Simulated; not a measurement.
# Be3F6, a composed functional: a self-consistent calculation at fixed positions

Program: an electronic-structure code (development build), plane waves with its own PAW datasets. The cell matches entry 1537223 of the Crystallography Open Database, at 1.006 times its volume per atom.

## Input

Lengths are in Å, energies in eV and positions fractional. Keys for the starting density, mixing and convergence are left out.

```yaml
crystal:
  lattice:
    - [4.698052, 0.0, 0.0]
    - [-2.349026, 4.068635, 0.0]
    - [0.0, 0.0, 5.196117]
  atoms:
    - { symbol: Be, position: [0.47, 0.0, 0.3333] }
    - { symbol: Be, position: [0.0, 0.47, 0.66663] }
    - { symbol: Be, position: [0.53, 0.53, 0.99997] }
    - { symbol: F, position: [0.419, 0.269, 0.213] }
    - { symbol: F, position: [0.731, 0.15, 0.54633] }
    - { symbol: F, position: [0.85, 0.581, 0.87967] }
    - { symbol: F, position: [0.269, 0.419, 0.787] }
    - { symbol: F, position: [0.15, 0.731, 0.45367] }
    - { symbol: F, position: [0.581, 0.85, 0.12033] }
kpoints:
  mp_grid: { grid: [5, 5, 4], shift: [0.0, 0.0, 0.5] }
magnetization:
  spin_polarized: false
scf:
  occupations: { method: fermi_dirac, width: 0.0151 }
  lower_state_search: "off"
hamiltonian:
  pseudopotentials: { kind: paw }
  xc: { exchange: r2scan, correlation: pbe }
total_charge: -1
basis:
  ecutwfc: 500
```

## Result

- Free energy: -5144.3349 eV per cell, -571.5928 eV per atom (its zero depends on the PAW datasets)
- Energy extrapolated to zero smearing: -5144.3342 eV per cell
- Valence electrons: 49
- k-points at the start of the run: 18
- Spin: not polarised

Electrons near each atom are the smooth valence density's integral over a sphere (radii in Å: Be 1.31, F 0.96). The spheres may overlap, only waves up to 11 Å⁻¹ are summed, and the values aren't ionic charges.

| Atom | Electrons |
|---|---|
| Be 1 | 6.13 |
| Be 2 | 6.13 |
| Be 3 | 6.13 |
| F 4 | 6.90 |
| F 5 | 6.90 |
| F 6 | 6.90 |
| F 7 | 6.90 |
| F 8 | 6.90 |
| F 9 | 6.90 |

Long-wave Fourier components of the smooth valence density, as its integral over the cell times exp(-iG·r), in electrons:

| h k l | d, Å | Re | Im |
|---|---|---|---|
| 0 1 0 | 4.069 | -5.74 | 0.00 |
| 1 0 0 | 4.069 | -5.74 | 0.00 |
| 1 -1 0 | 4.069 | -5.74 | 0.00 |
| 0 1 1 | 3.203 | -4.04 | -7.00 |
| 0 1 -1 | 3.203 | -6.96 | 12.1 |
| 1 0 1 | 3.203 | -6.97 | 12.1 |
| 1 0 -1 | 3.203 | -4.04 | -7.00 |
| 1 -1 1 | 3.203 | 8.09 | 0.00 |
| 1 -1 -1 | 3.203 | 13.9 | 0.00 |
| 1 1 0 | 2.349 | -5.33 | 11.0 |
| 1 -2 0 | 2.349 | -5.33 | 11.0 |
| 2 -1 0 | 2.349 | -5.33 | -11.0 |
| 0 1 2 | 2.190 | 1.48 | -2.56 |
| 0 1 -2 | 2.190 | 9.43 | 16.3 |

This state isn't known to be the ground state.
